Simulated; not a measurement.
# Ti2O4, PBE0: a self-consistent calculation at fixed positions

Program: an electronic-structure code (development build), plane waves with its own PAW datasets. The cell matches entry 1530151 of the Crystallography Open Database, at 1.000 times its volume per atom.

## Input

Lengths are in Å, energies in eV and positions fractional. Keys for the starting density, mixing and convergence are left out.

```yaml
crystal:
  lattice:
    - [-1.89, 1.89, 4.755]
    - [1.89, -1.89, 4.755]
    - [1.89, 1.89, -4.755]
  atoms:
    - { symbol: Ti, position: [0.0, 0.0, 0.0] }
    - { symbol: Ti, position: [0.75, 0.25, 0.5] }
    - { symbol: O, position: [0.1775, 0.1775, 0.0] }
    - { symbol: O, position: [0.9275, 0.4275, 0.5] }
    - { symbol: O, position: [0.5725, 0.0725, 0.5] }
    - { symbol: O, position: [0.8225, 0.8225, 0.0] }
kpoints:
  mp_grid: { grid: [3, 3, 4], shift: [0, 0, 0] }
magnetization:
  spin_polarized: false
scf:
  occupations: { method: fermi_dirac }
hamiltonian:
  pseudopotentials: { kind: paw }
  xc: pbe0
basis:
  ecutwfc: 420
```

## Result

The hybrid ran on the mesh above. Its free energy and density were then corrected to a 5×5×7 mesh, by adding the change that a PBE run showed between the two meshes.

- Free energy: -7272.4272 eV per cell, -1212.0712 eV per atom (its zero depends on the PAW datasets)
- Valence electrons: 48
- k-points at the start of the run: 14
- Spin: not polarised

Electrons near each atom are the smooth valence density's integral over a sphere (radii in Å: Ti 1.40, O 0.95). The spheres may overlap, only waves up to 11 Å⁻¹ are summed, and the values aren't ionic charges.

| Atom | Electrons |
|---|---|
| Ti 1 | 12.98 |
| Ti 2 | 12.98 |
| O 3 | 5.96 |
| O 4 | 5.96 |
| O 5 | 5.96 |
| O 6 | 5.96 |

Long-wave Fourier components of the smooth valence density, as its integral over the cell times exp(-iG·r), in electrons:

| h k l | d, Å | Re | Im |
|---|---|---|---|
| 1 0 -1 | 3.513 | 12.3 | -12.3 |
| 0 1 0 | 3.513 | 12.3 | -12.3 |
| 0 1 -1 | 3.513 | 12.3 | 12.3 |
| 1 0 0 | 3.513 | 12.3 | 12.3 |
| 2 1 -2 | 2.429 | -1.71 | -1.71 |
| 1 2 -2 | 2.429 | -1.71 | 1.71 |
| 1 2 -1 | 2.429 | -1.71 | -1.71 |
| 2 1 -1 | 2.429 | -1.71 | 1.71 |
| 2 2 -2 | 2.377 | 7.64 | 0.00 |
| 2 0 -1 | 2.330 | 2.33 | 0.00 |
| 0 2 -1 | 2.330 | 2.33 | 0.00 |
| 1 1 0 | 2.330 | 2.33 | 0.00 |
| 1 1 -2 | 2.330 | 2.33 | 0.00 |
| 1 -1 1 | 1.890 | 20.5 | 0.00 |

This state isn't known to be the ground state.
